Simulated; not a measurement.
# Ca2Cu4O6, a composed functional +U: a self-consistent calculation at fixed positions

Program: an electronic-structure code (development build), plane waves with its own PAW datasets. The cell is strained, with displaced atoms. It was generated, and needn't be a real material.

## Input

Lengths are in Å, energies in eV and positions fractional. Keys for the starting density, mixing and convergence are left out.

```yaml
crystal:
  lattice:
    - [9.887544, 0.003013, -0.066361]
    - [0.001257, 4.136548, 0.023855]
    - [-0.023378, 0.020141, 3.502964]
  atoms:
    - { symbol: Ca, position: [0.244105, 0.236525, 0.3031] }
    - { symbol: Ca, position: [0.755284, 0.767361, 0.647644] }
    - { symbol: Cu, position: [0.084295, 0.764743, 0.844028] }
    - { symbol: Cu, position: [0.423465, 0.77206, 0.839307] }
    - { symbol: Cu, position: [0.59176, 0.224486, 0.213399] }
    - { symbol: Cu, position: [0.912409, 0.252367, 0.150764] }
    - { symbol: O, position: [0.074464, 0.256137, 0.869393] }
    - { symbol: O, position: [0.42012, 0.255492, 0.88594] }
    - { symbol: O, position: [0.58314, 0.742833, 0.11437] }
    - { symbol: O, position: [0.91604, 0.768686, 0.142265] }
    - { symbol: O, position: [0.257669, 0.775408, 0.568203] }
    - { symbol: O, position: [0.738327, 0.253435, 0.430359] }
kpoints:
  mp_grid: { grid: [2, 4, 5], shift: [0.0, 0.5, 0.5] }
magnetization:
  spin_polarized: false
scf:
  occupations: { method: fermi_dirac }
  lower_state_search: "off"
hamiltonian:
  pseudopotentials: { kind: paw }
  xc: { exchange: { rpw86: 0.78, pbe: 0.22 }, correlation: pbe }
  hubbard:
    projectors: all-electron-ortho-atomic
    sites: [{ species: Cu, l: d, u: 6.31, j: 0.87 }]
basis:
  ecutwfc: 420
```

## Result

- Free energy: -33679.8440 eV per cell, -2806.6537 eV per atom (its zero depends on the PAW datasets)
- Energy extrapolated to zero smearing: -33679.7868 eV per cell
- Valence electrons: 132
- k-points at the start of the run: 20
- Spin: not polarised

Electrons near each atom are the smooth valence density's integral over a sphere (radii in Å: Ca 1.40, Cu 1.40, O 0.95). The spheres may overlap, only waves up to 11 Å⁻¹ are summed, and the values aren't ionic charges.

| Atom | Electrons |
|---|---|
| Ca 1 | 8.76 |
| Ca 2 | 8.81 |
| Cu 3 | 18.82 |
| Cu 4 | 19.17 |
| Cu 5 | 19.60 |
| Cu 6 | 18.95 |
| O 7 | 5.63 |
| O 8 | 5.59 |
| O 9 | 5.63 |
| O 10 | 5.62 |
| O 11 | 5.66 |
| O 12 | 5.84 |

Eigenvalues of the Hubbard occupation matrices (for one spin):

- Cu 3 3d: 0.82 0.98 1.00 1.00 1.00
- Cu 4 3d: 0.79 0.98 0.99 1.00 1.00
- Cu 5 3d: 0.79 0.98 0.99 0.99 1.00
- Cu 6 3d: 0.81 0.98 1.00 1.00 1.00

Long-wave Fourier components of the smooth valence density, as its integral over the cell times exp(-iG·r), in electrons:

| h k l | d, Å | Re | Im |
|---|---|---|---|
| 1 0 0 | 9.887 | -0.17 | 2.24 |
| 2 0 0 | 4.943 | 17.9 | -1.34 |
| 0 1 0 | 4.136 | 8.16 | -0.12 |
| 1 1 0 | 3.817 | 16.7 | -1.59 |
| 1 -1 0 | 3.815 | -21.3 | -0.20 |
| 0 0 1 | 3.503 | 28.1 | -2.86 |
| 1 0 -1 | 3.316 | -22.1 | -4.26 |
| 3 0 0 | 3.296 | -0.17 | 0.00 |
| 1 0 1 | 3.288 | 30.7 | -1.79 |
| 2 1 0 | 3.173 | -0.19 | 1.25 |
| 2 -1 0 | 3.171 | 1.96 | -3.50 |
| 2 0 -1 | 2.876 | 35.1 | 0.80 |
| 2 0 1 | 2.840 | 30.0 | 6.69 |
| 0 1 1 | 2.688 | -47.0 | 2.74 |

This state isn't known to be the ground state.
